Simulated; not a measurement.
# CdI2, PBE: a self-consistent calculation at fixed positions

Program: an electronic-structure code (development build), plane waves with its own PAW datasets. The cell is a known structure type with other elements put in, at an estimated volume. It was generated, and needn't be a real material.

## Input

Lengths are in Å, energies in eV and positions fractional. Keys for the starting density, mixing and convergence are left out.

```yaml
crystal:
  lattice:
    - [2.162262, 3.745148, 0.0]
    - [-2.162262, 3.745148, 0.0]
    - [0.0, -2.496762, 6.813403]
  atoms:
    - { symbol: Cd, position: [0.0, 0.0, 0.0] }
    - { symbol: I, position: [0.25, 0.25, 0.75] }
    - { symbol: I, position: [0.75, 0.75, 0.25] }
kpoints:
  mp_grid: { grid: [5, 5, 3], shift: [0.0, 0.0, 0.0] }
magnetization:
  spin_polarized: false
scf:
  occupations: { method: gaussian, width: 0.0426 }
  lower_state_search: "off"
hamiltonian:
  pseudopotentials: { kind: paw }
  xc: pbe
basis:
  ecutwfc: 420
```

## Result

- Free energy: -23282.0036 eV per cell, -7760.6679 eV per atom (its zero depends on the PAW datasets)
- Energy extrapolated to zero smearing: -23282.0036 eV per cell
- Valence electrons: 54
- k-points at the start of the run: 24
- Spin: not polarised

Electrons near each atom are the smooth valence density's integral over a sphere (radii in Å: Cd 1.40, I 1.40). The spheres may overlap, only waves up to 11 Å⁻¹ are summed, and the values aren't ionic charges.

| Atom | Electrons |
|---|---|
| Cd 1 | 18.55 |
| I 2 | 15.08 |
| I 3 | 15.08 |

Long-wave Fourier components of the smooth valence density, as its integral over the cell times exp(-iG·r), in electrons:

| h k l | d, Å | Re | Im |
|---|---|---|---|
| 0 0 1 | 6.813 | 18.2 | 0.00 |
| 1 1 -1 | 3.684 | 15.1 | 0.00 |
| 0 1 0 | 3.684 | 15.1 | 0.00 |
| 1 0 0 | 3.684 | 15.1 | 0.00 |
| 0 1 -1 | 3.517 | -8.18 | 0.00 |
| 1 1 0 | 3.517 | -8.18 | 0.00 |
| 1 0 -1 | 3.517 | -8.18 | 0.00 |
| 0 0 2 | 3.407 | -7.85 | 0.00 |
| 0 1 1 | 3.021 | 33.8 | 0.00 |
| 1 1 -2 | 3.021 | 33.8 | 0.00 |
| 1 0 1 | 3.021 | 33.8 | 0.00 |
| 0 1 -2 | 2.761 | 12.6 | 0.00 |
| 1 0 -2 | 2.761 | 12.6 | 0.00 |
| 1 1 1 | 2.761 | 12.6 | 0.00 |

This state isn't known to be the ground state.
